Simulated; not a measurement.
# ErC2, r2SCAN: a self-consistent calculation at fixed positions

Program: an electronic-structure code (development build), plane waves with its own PAW datasets. The cell is a known structure type with other elements put in, at an estimated volume. It was generated, and needn't be a real material.

## Input

Lengths are in Å, energies in eV and positions fractional. Keys for the starting density, mixing and convergence are left out.

```yaml
crystal:
  lattice:
    - [0.0, 3.570128, 0.0]
    - [3.570128, 0.0, 0.0]
    - [1.785064, 1.785064, -3.01294]
  atoms:
    - { symbol: Er, position: [0.0, 0.0, 0.0] }
    - { symbol: C, position: [0.3957, 0.3957, 0.2086] }
    - { symbol: C, position: [0.6043, 0.6043, 0.7914] }
kpoints:
  mp_grid: { grid: [6, 6, 6], shift: [0.0, 0.0, 0.5] }
magnetization:
  spin_polarized: false
scf:
  occupations: { method: fermi_dirac }
  lower_state_search: standard
hamiltonian:
  pseudopotentials: { kind: paw }
  xc: r2scan
basis:
  ecutwfc: 500
```

## Result

- Free energy: -12600.8816 eV per cell, -4200.2939 eV per atom (its zero depends on the PAW datasets)
- Energy extrapolated to zero smearing: -12600.7131 eV per cell
- Valence electrons: 30
- k-points at the start of the run: 108 (the crystal's symmetry wasn't imposed)
- Spin: not polarised

Electrons near each atom are the smooth valence density's integral over a sphere (radii in Å: Er 1.40, C 1.06). The spheres may overlap, only waves up to 11 Å⁻¹ are summed, and the values aren't ionic charges.

| Atom | Electrons |
|---|---|
| Er 1 | 20.11 |
| C 2 | 4.38 |
| C 3 | 4.38 |

Long-wave Fourier components of the smooth valence density, as its integral over the cell times exp(-iG·r), in electrons:

| h k l | d, Å | Re | Im |
|---|---|---|---|
| 0 1 0 | 3.071 | 10.9 | 0.00 |
| 0 1 1 | 3.071 | 10.9 | 0.00 |
| 1 0 0 | 3.071 | 10.9 | 0.00 |
| 1 0 1 | 3.071 | 10.9 | 0.00 |
| 0 0 1 | 3.013 | 15.6 | 0.00 |
| 1 1 1 | 2.525 | 16.8 | 0.00 |
| 1 -1 0 | 2.525 | 16.8 | 0.00 |
| 1 1 0 | 1.935 | 10.4 | 0.00 |
| 1 1 2 | 1.935 | 10.4 | 0.00 |
| 1 -1 1 | 1.935 | 10.4 | 0.00 |
| 1 -1 -1 | 1.935 | 10.4 | 0.00 |
| 0 2 1 | 1.785 | 10.7 | 0.00 |
| 2 0 1 | 1.785 | 10.7 | 0.00 |
| 0 1 2 | 1.751 | 9.13 | 0.00 |

This state isn't known to be the ground state.
